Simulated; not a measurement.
# Ni3Se2Pb2, r2SCANh: a self-consistent calculation at fixed positions

Program: an electronic-structure code (development build), plane waves with its own PAW datasets. The cell is strained, with displaced atoms. It was generated, and needn't be a real material.

## Input

Lengths are in Å, energies in eV and positions fractional. Keys for the starting density, mixing and convergence are left out.

```yaml
crystal:
  lattice:
    - [2.749963, 4.849008, 0.073783]
    - [-3.018509, 5.004053, 0.083309]
    - [0.081439, -3.207458, 4.757636]
  atoms:
    - { symbol: Ni, position: [0.007941, 0.991016, 0.495172] }
    - { symbol: Ni, position: [0.491146, 0.998712, 0.493682] }
    - { symbol: Ni, position: [0.994818, 0.49872, 0.504397] }
    - { symbol: Se, position: [0.281406, 0.28111, 0.84629] }
    - { symbol: Se, position: [0.720398, 0.729919, 0.161163] }
    - { symbol: Pb, position: [0.500649, 0.505025, 0.504441] }
    - { symbol: Pb, position: [0.999625, 0.988202, 0.991905] }
kpoints:
  mp_grid: { grid: [2, 2, 2], shift: [0, 0, 0] }
magnetization:
  spin_polarized: false
scf:
  occupations: { method: fermi_dirac }
hamiltonian:
  pseudopotentials: { kind: paw }
  xc: r2scanh
total_charge: -1
basis:
  ecutwfc: 500
```

## Result

The hybrid ran on the mesh above. Its free energy and density were then corrected to a 4×4×4 mesh, by adding the change that an r2SCAN run showed between the two meshes.

- Free energy: -52316.7359 eV per cell, -7473.8194 eV per atom (its zero depends on the PAW datasets)
- Valence electrons: 115
- k-points at the start of the run: 8
- Spin: not polarised

Electrons near each atom are the smooth valence density's integral over a sphere (radii in Å: Ni 1.38, Se 1.40, Pb 1.40). The spheres may overlap, only waves up to 11 Å⁻¹ are summed, and the values aren't ionic charges.

| Atom | Electrons |
|---|---|
| Ni 1 | 17.80 |
| Ni 2 | 17.84 |
| Ni 3 | 17.75 |
| Se 4 | 15.28 |
| Se 5 | 15.29 |
| Pb 6 | 12.08 |
| Pb 7 | 12.00 |

Long-wave Fourier components of the smooth valence density, as its integral over the cell times exp(-iG·r), in electrons:

| h k l | d, Å | Re | Im |
|---|---|---|---|
| 0 1 0 | 4.831 | 11.7 | 2.18 |
| 0 0 1 | 4.808 | -33.3 | -0.20 |
| 1 0 0 | 4.624 | 10.8 | -1.06 |
| 1 1 -1 | 4.611 | 9.77 | 2.29 |
| 1 1 0 | 4.125 | -20.1 | -0.14 |
| 0 1 -1 | 4.125 | -19.5 | 1.09 |
| 1 0 -1 | 4.004 | -19.6 | -0.10 |
| 0 1 1 | 2.969 | 17.0 | -2.60 |
| 1 2 -1 | 2.919 | 22.2 | -1.69 |
| 1 0 1 | 2.915 | 16.2 | 1.20 |
| 1 -1 0 | 2.881 | 21.9 | -2.12 |
| 1 1 -2 | 2.865 | 15.4 | -1.77 |
| 2 1 -1 | 2.786 | 21.2 | 0.91 |
| 1 2 0 | 2.528 | 21.9 | 1.12 |

This state isn't known to be the ground state.
